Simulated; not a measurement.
# Sb2Co2, a composed functional: a self-consistent calculation at fixed positions

Program: an electronic-structure code (development build), plane waves with its own PAW datasets. The cell is strained, with displaced atoms. It was generated, and needn't be a real material.

## Input

Lengths are in Å, energies in eV and positions fractional. Keys for the starting density, mixing and convergence are left out.

```yaml
crystal:
  lattice:
    - [3.996524, 0.003142, 0.009996]
    - [-1.995541, 3.396077, 0.007664]
    - [0.013256, 0.019389, 5.236128]
  atoms:
    - { symbol: Sb, position: [0.348904, 0.705729, 0.295195] }
    - { symbol: Sb, position: [0.636188, 0.331866, 0.764625] }
    - { symbol: Co, position: [0.040474, 0.070955, 0.988601] }
    - { symbol: Co, position: [0.911916, 0.969519, 0.526596] }
kpoints:
  mp_grid: { grid: [5, 5, 4], shift: [0.0, 0.0, 0.0] }
magnetization:
  spin_polarized: false
scf:
  occupations: { method: tetrahedron }
  lower_state_search: "off"
hamiltonian:
  pseudopotentials: { kind: paw }
  xc: { exchange: r2scan, correlation: pbesol }
basis:
  ecutwfc: 500
```

## Result

- Free energy: -23287.5705 eV per cell, -5821.8926 eV per atom (its zero depends on the PAW datasets)
- Valence electrons: 64
- k-points at the start of the run: 51
- Spin: not polarised

Electrons near each atom are the smooth valence density's integral over a sphere (radii in Å: Sb 1.40, Co 1.39). The spheres may overlap, only waves up to 11 Å⁻¹ are summed, and the values aren't ionic charges.

| Atom | Electrons |
|---|---|
| Sb 1 | 13.21 |
| Sb 2 | 13.31 |
| Co 3 | 16.81 |
| Co 4 | 17.06 |

Long-wave Fourier components of the smooth valence density, as the integral over the cell of the density times exp(-iG·r), in electrons:

| h k l | d, Å | Re | Im |
|---|---|---|---|
| 0 0 1 | 5.236 | -2.14 | 4.09 |
| 1 0 0 | 3.447 | 12.4 | 3.15 |
| 1 -1 0 | 3.442 | 16.5 | 5.80 |
| 0 1 0 | 3.398 | 17.8 | -2.34 |
| 1 0 1 | 2.890 | -11.5 | -5.32 |
| 1 -1 1 | 2.877 | 15.5 | 0.45 |
| 1 -1 -1 | 2.876 | -11.6 | -9.70 |
| 1 0 -1 | 2.869 | 16.4 | -8.92 |
| 0 1 1 | 2.860 | 14.6 | -9.78 |
| 0 1 -1 | 2.841 | -15.7 | -11.6 |
| 0 0 2 | 2.618 | 8.28 | 3.55 |
| 1 0 2 | 2.093 | 28.5 | -1.98 |
| 1 -1 2 | 2.084 | 23.0 | 2.80 |
| 1 -1 -2 | 2.083 | 24.3 | 10.9 |

This state isn't known to be the ground state. Spin polarisation was switched off, and a magnetic state may lie much lower.
